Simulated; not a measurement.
# KZn4C3, PBE: a self-consistent calculation at fixed positions

Program: an electronic-structure code (development build), plane waves with its own PAW datasets. The cell is a known structure type with other elements put in, then strained and with its atoms displaced. It was generated, and needn't be a real material.

## Input

Lengths are in Å, energies in eV and positions fractional. Keys for the starting density, mixing and convergence are left out.

```yaml
crystal:
  lattice:
    - [3.799714, -0.116868, -0.088366]
    - [-2.001068, 3.338689, 0.100111]
    - [-0.181426, -2.004929, 10.479234]
  atoms:
    - { symbol: K, position: [0.504614, 0.02365, 0.498965] }
    - { symbol: Zn, position: [0.278839, 0.568517, 0.908444] }
    - { symbol: Zn, position: [0.685382, 0.377889, 0.09399] }
    - { symbol: Zn, position: [0.04624, 0.173167, 0.260439] }
    - { symbol: Zn, position: [0.910939, 0.845748, 0.742036] }
    - { symbol: C, position: [0.228864, 0.486162, 0.708559] }
    - { symbol: C, position: [0.780207, 0.559354, 0.300206] }
    - { symbol: C, position: [0.995709, 0.027515, 0.001297] }
kpoints:
  mp_grid: { grid: [6, 6, 2], shift: [0.0, 0.5, 0.5] }
magnetization:
  spin_polarized: false
scf:
  occupations: { method: fermi_dirac }
  lower_state_search: "off"
hamiltonian:
  pseudopotentials: { kind: paw }
  xc: pbe
basis:
  ecutwfc: 420
```

## Result

- Free energy: -15558.4821 eV per cell, -1944.8103 eV per atom (its zero depends on the PAW datasets)
- Energy extrapolated to zero smearing: -15558.4098 eV per cell
- Valence electrons: 69
- k-points at the start of the run: 36
- Spin: not polarised

Electrons near each atom are the smooth valence density's integral over a sphere (radii in Å: K 1.40, Zn 1.40, C 1.06). The spheres may overlap, only waves up to 11 Å⁻¹ are summed, and the values aren't ionic charges.

| Atom | Electrons |
|---|---|
| K 1 | 7.88 |
| Zn 2 | 11.34 |
| Zn 3 | 11.24 |
| Zn 4 | 11.30 |
| Zn 5 | 11.30 |
| C 6 | 3.45 |
| C 7 | 3.43 |
| C 8 | 3.37 |

Long-wave Fourier components of the smooth valence density, as its integral over the cell times exp(-iG·r), in electrons:

| h k l | d, Å | Re | Im |
|---|---|---|---|
| 0 0 1 | 10.504 | 11.2 | -0.16 |
| 0 0 2 | 5.252 | -7.81 | 0.55 |
| 0 0 3 | 3.501 | 1.22 | -0.53 |
| 1 -1 0 | 3.372 | 6.38 | 3.03 |
| 1 -1 1 | 3.258 | -1.75 | 3.28 |
| 0 1 -1 | 3.246 | 5.27 | -1.52 |
| 0 1 0 | 3.227 | -2.33 | -3.49 |
| 1 0 0 | 3.175 | 8.56 | 1.76 |
| 1 -1 -1 | 3.165 | 6.66 | -0.59 |
| 1 0 -1 | 3.148 | -4.23 | -0.80 |
| 0 1 -2 | 2.990 | 4.56 | -0.52 |
| 0 1 1 | 2.945 | -31.5 | -1.77 |
| 1 0 1 | 2.941 | 8.40 | -0.79 |
| 1 -1 2 | 2.904 | -31.2 | -1.53 |

This state isn't known to be the ground state.
